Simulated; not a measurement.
# Cl4Os, PBE: a self-consistent calculation at fixed positions

Program: an electronic-structure code (development build), plane waves with its own PAW datasets. The cell is strained, with displaced atoms. It was generated, and needn't be a real material.

## Input

Lengths are in Å, energies in eV and positions fractional. Keys for the starting density, mixing and convergence are left out.

```yaml
crystal:
  lattice:
    - [4.008418, 4.293945, 0.08506]
    - [3.806224, -4.101393, 0.028389]
    - [-0.050937, -0.024231, -3.571596]
  atoms:
    - { symbol: Cl, position: [0.16613, 0.83005, 0.521809] }
    - { symbol: Cl, position: [0.804865, 0.151304, 0.470038] }
    - { symbol: Os, position: [0.027808, 0.980908, 0.035072] }
    - { symbol: Cl, position: [0.277966, 0.241274, 0.951351] }
    - { symbol: Cl, position: [0.705605, 0.75015, 0.988678] }
kpoints:
  mp_grid: { grid: [3, 3, 5], shift: [0.5, 0.5, 0.0] }
magnetization:
  spin_polarized: false
scf:
  occupations: { method: gaussian, width: 0.0528 }
  lower_state_search: "off"
hamiltonian:
  pseudopotentials: { kind: paw }
  xc: pbe
basis:
  ecutwfc: 420
```

## Result

- Free energy: -15702.1331 eV per cell, -3140.4266 eV per atom (its zero depends on the PAW datasets)
- Energy extrapolated to zero smearing: -15702.1299 eV per cell
- Valence electrons: 44
- k-points at the start of the run: 23
- Spin: not polarised

Electrons near each atom are the smooth valence density's integral over a sphere (radii in Å: Cl 1.28, Os 1.40). The spheres may overlap, only waves up to 11 Å⁻¹ are summed, and the values aren't ionic charges.

| Atom | Electrons |
|---|---|
| Cl 1 | 6.63 |
| Cl 2 | 6.30 |
| Os 3 | 15.68 |
| Cl 4 | 6.54 |
| Cl 5 | 6.32 |

Long-wave Fourier components of the smooth valence density, as its integral over the cell times exp(-iG·r), in electrons:

| h k l | d, Å | Re | Im |
|---|---|---|---|
| 1 0 0 | 5.857 | 15.5 | -1.92 |
| 0 1 0 | 5.581 | 19.4 | 1.95 |
| 1 -1 0 | 4.194 | 15.3 | -3.26 |
| 1 1 0 | 3.903 | 10.9 | -0.04 |
| 0 0 1 | 3.570 | 10.1 | -0.98 |
| 1 0 -1 | 3.090 | 2.88 | 0.44 |
| 0 1 -1 | 3.024 | 5.30 | 3.10 |
| 1 0 1 | 3.009 | 5.76 | -3.95 |
| 0 1 1 | 2.991 | 5.39 | -1.04 |
| 2 0 0 | 2.929 | -2.01 | -4.43 |
| 0 2 0 | 2.790 | -0.74 | 1.36 |
| 1 -1 -1 | 2.735 | 15.9 | -1.59 |
| 1 -1 1 | 2.702 | 16.7 | -2.59 |
| 2 -1 0 | 2.673 | -1.28 | -4.57 |

This state isn't known to be the ground state.
